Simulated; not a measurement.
# YV2O8K3, PBEsol: a self-consistent calculation at fixed positions

Program: an electronic-structure code (development build), plane waves with its own PAW datasets. The cell matches entry 4331323 of the Crystallography Open Database, at 1.000 times its volume per atom.

## Input

Lengths are in Å, energies in eV and positions fractional. Keys for the starting density, mixing and convergence are left out.

```yaml
crystal:
  lattice:
    - [5.8889, 0.0, 0.0]
    - [-2.94445, 5.09994, 0.0]
    - [0.0, 0.0, 7.6295]
  atoms:
    - { symbol: "Y", position: [0.0, 0.0, 0.5] }
    - { symbol: V, position: [0.6667, 0.3333, 0.7485], spin: 2.0 }
    - { symbol: V, position: [0.3333, 0.6667, 0.2515], spin: 2.0 }
    - { symbol: O, position: [0.6667, 0.3333, 0.9587] }
    - { symbol: O, position: [0.3333, 0.6667, 0.0413] }
    - { symbol: O, position: [0.3504, 0.1752, 0.6735] }
    - { symbol: O, position: [0.8248, 0.1752, 0.6735] }
    - { symbol: O, position: [0.8248, 0.6496, 0.6735] }
    - { symbol: O, position: [0.1752, 0.3504, 0.3265] }
    - { symbol: O, position: [0.1752, 0.8248, 0.3265] }
    - { symbol: O, position: [0.6496, 0.8248, 0.3265] }
    - { symbol: K, position: [0.6667, 0.3333, 0.2931] }
    - { symbol: K, position: [0.3333, 0.6667, 0.7069] }
    - { symbol: K, position: [0.0, 0.0, 0.0] }
kpoints:
  mp_grid: { grid: [4, 4, 3], shift: [0.0, 0.0, 0.5] }
magnetization:
  spin_polarized: true
scf:
  occupations: { method: fermi_dirac }
hamiltonian:
  pseudopotentials: { kind: paw }
  xc: pbesol
total_charge: 1
basis:
  ecutwfc: 420
```

## Result

- Free energy: -18620.7847 eV per cell, -1330.0560 eV per atom (its zero depends on the PAW datasets)
- Energy extrapolated to zero smearing: -18620.6558 eV per cell
- Valence electrons: 111
- k-points at the start of the run: 17
- Spin: collinear
- Total spin moment of the cell: about -0.1 μB

Electrons near each atom are the smooth valence density's integral over a sphere (radii in Å: Y 1.40, V 1.40, O 0.95, K 1.40). The spheres may overlap, only waves up to 11 Å⁻¹ are summed, and the values aren't ionic charges. The spin moments are the program's own, from other spheres that don't overlap.

| Atom | Electrons | Spin moment, μB |
|---|---|---|
| Y 1 | 9.08 | 0.00 |
| V 2 | 15.28 | 0.00 |
| V 3 | 15.28 | 0.00 |
| O 4 | 5.69 | -0.01 |
| O 5 | 5.69 | -0.01 |
| O 6 | 5.69 | -0.01 |
| O 7 | 5.69 | -0.01 |
| O 8 | 5.69 | -0.01 |
| O 9 | 5.69 | -0.01 |
| O 10 | 5.69 | -0.01 |
| O 11 | 5.69 | -0.01 |
| K 12 | 7.84 | 0.00 |
| K 13 | 7.84 | 0.00 |
| K 14 | 7.78 | 0.00 |

Long-wave Fourier components of the smooth valence density, as its integral over the cell times exp(-iG·r), in electrons:

| h k l | d, Å | Re | Im |
|---|---|---|---|
| 0 0 1 | 7.630 | -10.8 | 0.00 |
| 0 1 0 | 5.100 | -4.67 | 0.00 |
| 1 0 0 | 5.100 | -4.67 | 0.00 |
| 1 -1 0 | 5.100 | -4.69 | 0.00 |
| 0 1 1 | 4.240 | 12.3 | 0.00 |
| 0 1 -1 | 4.240 | -23.4 | 0.00 |
| 1 0 1 | 4.240 | -23.4 | 0.00 |
| 1 0 -1 | 4.240 | 12.3 | 0.00 |
| 1 -1 1 | 4.240 | 12.3 | 0.00 |
| 1 -1 -1 | 4.240 | -23.4 | 0.00 |
| 0 0 2 | 3.815 | -25.2 | 0.00 |
| 1 0 2 | 3.055 | 16.6 | 0.00 |
| 1 0 -2 | 3.055 | 18.5 | 0.00 |
| 0 1 2 | 3.055 | 18.5 | 0.00 |

This state isn't known to be the ground state.
